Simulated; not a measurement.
# Sm3In, r2SCAN +U: a self-consistent calculation at fixed positions

Program: an electronic-structure code (development build), plane waves with its own PAW datasets. The cell is strained, with displaced atoms. It was generated, and needn't be a real material.

## Input

Lengths are in Å, energies in eV and positions fractional. Keys for the starting density, mixing and convergence are left out.

```yaml
crystal:
  lattice:
    - [4.952878, 0.013189, 0.007841]
    - [0.013189, 4.942804, 0.012208]
    - [0.007841, 0.012208, 4.92546]
  atoms:
    - { symbol: Sm, position: [0.007419, 0.493868, 0.491977], spin: 5.0 }
    - { symbol: Sm, position: [0.522301, 0.010606, 0.507872], spin: 5.0 }
    - { symbol: Sm, position: [0.500691, 0.495178, 0.003418], spin: 5.0 }
    - { symbol: In, position: [0.000275, 0.011076, 0.997936] }
kpoints:
  mp_grid: { grid: [4, 4, 4], shift: [0.0, 0.5, 0.5] }
magnetization:
  spin_polarized: true
scf:
  occupations: { method: fermi_dirac }
hamiltonian:
  pseudopotentials: { kind: paw }
  xc: r2scan
  hubbard:
    projectors: all-electron-ortho-atomic
    sites: [{ species: Sm, l: f, u_eff: 7.38 }]
basis:
  ecutwfc: 500
```

## Result

- Free energy: -30385.8630 eV per cell, -7596.4658 eV per atom (its zero depends on the PAW datasets)
- Energy extrapolated to zero smearing: -30385.7999 eV per cell
- Valence electrons: 61
- k-points at the start of the run: 32
- Spin: collinear
- Total spin moment of the cell: about 19.5 μB

Electrons near each atom are the smooth valence density's integral over a sphere (radii in Å: Sm 1.40, In 1.40). The spheres may overlap, only waves up to 11 Å⁻¹ are summed, and the values aren't ionic charges. The spin moments are the program's own, from other spheres that don't overlap.

| Atom | Electrons | Spin moment, μB |
|---|---|---|
| Sm 1 | 13.92 | 6.16 |
| Sm 2 | 13.92 | 6.16 |
| Sm 3 | 13.92 | 6.17 |
| In 4 | 11.56 | -0.03 |

Long-wave Fourier components of the smooth valence density, as its integral over the cell times exp(-iG·r), in electrons:

| h k l | d, Å | Re | Im |
|---|---|---|---|
| 1 0 0 | 4.953 | -1.72 | 1.19 |
| 0 1 0 | 4.943 | -1.87 | -2.41 |
| 0 0 1 | 4.925 | -1.79 | -0.14 |
| 1 1 0 | 3.508 | -1.24 | 1.78 |
| 1 0 1 | 3.498 | -1.60 | -1.56 |
| 0 1 1 | 3.498 | -1.41 | 1.47 |
| 1 -1 0 | 3.489 | -1.39 | 1.82 |
| 1 0 -1 | 3.487 | -1.41 | -0.23 |
| 0 1 -1 | 3.480 | -1.43 | -1.17 |
| 1 1 1 | 2.865 | 32.3 | -2.17 |
| 1 1 -1 | 2.850 | 32.2 | -2.02 |
| 1 -1 -1 | 2.849 | 32.3 | -1.04 |
| 1 -1 1 | 2.845 | 32.2 | -1.20 |
| 2 0 0 | 2.476 | 27.6 | -2.76 |

This state isn't known to be the ground state. An open f shell has many self-consistent states, and a run often ends in a higher one.
